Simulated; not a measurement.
# Se4SnCdCu2, r2SCAN: a self-consistent calculation at fixed positions

Program: an electronic-structure code (development build), plane waves with its own PAW datasets. The cell is strained, with displaced atoms. It was generated, and needn't be a real material.

## Input

Lengths are in Å, energies in eV and positions fractional. Keys for the starting density, mixing and convergence are left out.

```yaml
crystal:
  lattice:
    - [0.014494, 5.935639, 0.064409]
    - [5.912002, 0.014494, -0.001533]
    - [2.964747, 2.912112, -5.776689]
  atoms:
    - { symbol: Se, position: [0.407031, 0.41525, 0.720659] }
    - { symbol: Se, position: [0.583612, 0.140844, 0.285537] }
    - { symbol: Se, position: [0.859664, 0.899544, 0.720916] }
    - { symbol: Se, position: [0.125097, 0.599922, 0.279785] }
    - { symbol: Sn, position: [0.491041, 0.522814, 0.986189] }
    - { symbol: Cd, position: [0.999993, 0.989751, 0.003417] }
    - { symbol: Cu, position: [0.765207, 0.256408, 0.473213] }
    - { symbol: Cu, position: [0.251192, 0.740236, 0.497216] }
kpoints:
  mp_grid: { grid: [4, 4, 3], shift: [0.5, 0.0, 0.5] }
magnetization:
  spin_polarized: false
scf:
  occupations: { method: fermi_dirac }
  lower_state_search: "off"
hamiltonian:
  pseudopotentials: { kind: paw }
  xc: r2scan
basis:
  ecutwfc: 500
```

## Result

- Free energy: -49484.9861 eV per cell, -6185.6233 eV per atom (its zero depends on the PAW datasets)
- Energy extrapolated to zero smearing: -49484.9847 eV per cell
- Valence electrons: 136
- k-points at the start of the run: 24
- Spin: not polarised

Electrons near each atom are the smooth valence density's integral over a sphere (radii in Å: Se 1.40, Sn 1.40, Cd 1.40, Cu 1.40). The spheres may overlap, only waves up to 11 Å⁻¹ are summed, and the values aren't ionic charges.

| Atom | Electrons |
|---|---|
| Se 1 | 15.13 |
| Se 2 | 15.09 |
| Se 3 | 15.13 |
| Se 4 | 15.17 |
| Sn 5 | 12.32 |
| Cd 6 | 18.60 |
| Cu 7 | 18.63 |
| Cu 8 | 18.50 |

Long-wave Fourier components of the smooth valence density, as its integral over the cell times exp(-iG·r), in electrons:

| h k l | d, Å | Re | Im |
|---|---|---|---|
| 0 0 1 | 5.807 | -16.6 | -2.50 |
| 1 0 0 | 5.332 | 2.50 | -0.49 |
| 0 1 1 | 5.270 | 1.80 | 3.66 |
| 0 1 0 | 5.267 | 1.10 | 1.23 |
| 1 0 1 | 5.239 | 2.64 | -2.79 |
| 1 1 1 | 4.199 | -6.21 | -0.39 |
| 1 -1 0 | 4.178 | -6.39 | 4.37 |
| 1 1 0 | 3.427 | 56.2 | 44.6 |
| 1 -1 -1 | 3.417 | 59.7 | -49.4 |
| 1 1 2 | 3.379 | 50.2 | -40.0 |
| 1 -1 1 | 3.367 | 48.0 | 46.7 |
| 1 0 -1 | 3.275 | 7.99 | 1.41 |
| 0 1 2 | 3.240 | 12.9 | 1.48 |
| 0 1 -1 | 3.238 | 12.7 | 1.98 |

This state isn't known to be the ground state.
